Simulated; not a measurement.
# O4Cu2Y2, PBE: a self-consistent calculation at fixed positions

Program: an electronic-structure code (development build), plane waves with its own PAW datasets. The cell is a known structure type with other elements put in, at an estimated volume. It was generated, and needn't be a real material.

## Input

Lengths are in Å, energies in eV and positions fractional. Keys for the starting density, mixing and convergence are left out.

```yaml
crystal:
  lattice:
    - [3.46444774, 0.0, 0.0]
    - [1.73222387, -7.91381785, 0.0]
    - [0.0, 0.0, -3.76705339]
  atoms:
    - { symbol: O, position: [0.942, 0.116, 0.75] }
    - { symbol: O, position: [0.058, 0.884, 0.25] }
    - { symbol: O, position: [0.181, 0.638, 0.75] }
    - { symbol: O, position: [0.819, 0.362, 0.25] }
    - { symbol: Cu, position: [0.062, 0.876, 0.75] }
    - { symbol: Cu, position: [0.938, 0.124, 0.25] }
    - { symbol: "Y", position: [0.32, 0.36, 0.75] }
    - { symbol: "Y", position: [0.68, 0.64, 0.25] }
kpoints:
  mp_grid: { grid: [5, 3, 5], shift: [0.5, 0.0, 0.0] }
magnetization:
  spin_polarized: false
scf:
  occupations: { method: fermi_dirac }
hamiltonian:
  pseudopotentials: { kind: paw }
  xc: pbe
basis:
  ecutwfc: 420
```

## Result

- Free energy: -23220.9463 eV per cell, -2902.6183 eV per atom (its zero depends on the PAW datasets)
- Energy extrapolated to zero smearing: -23220.8891 eV per cell
- Valence electrons: 84
- k-points at the start of the run: 24
- Spin: not polarised

Electrons near each atom are the smooth valence density's integral over a sphere (radii in Å: O 0.95, Cu 1.40, Y 1.40). The spheres may overlap, only waves up to 11 Å⁻¹ are summed, and the values aren't ionic charges.

| Atom | Electrons |
|---|---|
| O 1 | 5.73 |
| O 2 | 5.73 |
| O 3 | 5.70 |
| O 4 | 5.70 |
| Cu 5 | 19.60 |
| Cu 6 | 19.60 |
| Y 7 | 8.98 |
| Y 8 | 8.98 |

Long-wave Fourier components of the smooth valence density, as the integral over the cell of the density times exp(-iG·r), in electrons:

| h k l | d, Å | Re | Im |
|---|---|---|---|
| 0 1 0 | 7.914 | 14.8 | 0.00 |
| 0 2 0 | 3.957 | -2.60 | 0.00 |
| 0 1 1 | 3.401 | -13.1 | 0.00 |
| 0 1 -1 | 3.401 | 13.1 | 0.00 |
| 1 0 0 | 3.384 | 36.1 | 0.00 |
| 1 1 0 | 3.384 | 36.1 | 0.00 |
| 1 2 0 | 2.896 | 16.4 | 0.00 |
| 1 -1 0 | 2.896 | 16.4 | 0.00 |
| 0 2 1 | 2.728 | -20.3 | 0.00 |
| 0 2 -1 | 2.728 | 20.3 | 0.00 |
| 0 3 0 | 2.638 | -8.96 | 0.00 |
| 1 0 1 | 2.518 | 22.1 | 0.00 |
| 1 0 -1 | 2.518 | -22.1 | 0.00 |
| 1 1 1 | 2.518 | -22.1 | 0.00 |

This state isn't known to be the ground state.
